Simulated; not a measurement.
# Cl2, a composed functional: a self-consistent calculation at fixed positions

Program: an electronic-structure code (development build), plane waves with its own PAW datasets. The system is an isolated atom, molecule or cluster in a periodic box.

## Input

Lengths are in Å, energies in eV and positions fractional. Keys for the starting density, mixing and convergence are left out.

```yaml
crystal:
  lattice:
    - [9.539096, 0.0, 0.0]
    - [0.0, 10.992554, 0.0]
    - [0.0, 0.0, 13.057443]
  atoms:
    - { symbol: Cl, position: [0.267926, 0.004146, 0.350084] }
    - { symbol: Cl, position: [0.311137, 0.862348, 0.241015] }
kpoints:
  mp_grid: { grid: [1, 1, 1], shift: [0.0, 0.0, 0.0] }
magnetization:
  spin_polarized: false
scf:
  occupations: { method: fermi_dirac }
  lower_state_search: "off"
hamiltonian:
  pseudopotentials: { kind: paw }
  xc:
    exchange: { pbe: { weight: 1.0, kappa: 1.002, mu: 0.1931 } }
    correlation: pbesol
basis:
  ecutwfc: 420
```

## Result

- Free energy: -2155.5686 eV per cell, -1077.7843 eV per atom (its zero depends on the PAW datasets)
- Energy extrapolated to zero smearing: -2155.5685 eV per cell
- Valence electrons: 14
- k-points at the start of the run: 1
- Spin: not polarised

Electrons near each atom are the smooth valence density's integral over a sphere (radii in Å: Cl 1.28). The spheres may overlap, only waves up to 11 Å⁻¹ are summed, and the values aren't ionic charges.

| Atom | Electrons |
|---|---|
| Cl 1 | 6.04 |
| Cl 2 | 6.04 |

Long-wave Fourier components of the smooth valence density, as its integral over the cell times exp(-iG·r), in electrons:

| h k l | d, Å | Re | Im |
|---|---|---|---|
| 0 0 1 | 13.057 | -3.58 | -12.2 |
| 0 1 0 | 10.993 | 10.9 | 4.88 |
| 1 0 0 | 9.539 | -3.16 | -12.5 |
| 0 1 1 | 8.409 | 1.21 | -8.99 |
| 0 1 -1 | 8.409 | -8.18 | 9.60 |
| 1 0 1 | 7.703 | -10.5 | 6.21 |
| 1 0 -1 | 7.703 | 11.1 | 0.42 |
| 1 1 0 | 7.205 | 1.99 | -11.5 |
| 1 -1 0 | 7.205 | -6.39 | -8.10 |
| 0 0 2 | 6.529 | -7.83 | 5.04 |
| 1 1 1 | 6.308 | -9.37 | 1.08 |
| 1 1 -1 | 6.308 | 10.5 | 5.18 |
| 1 -1 1 | 6.308 | -6.61 | 9.33 |
| 1 -1 -1 | 6.308 | 6.71 | -2.69 |

This state isn't known to be the ground state.
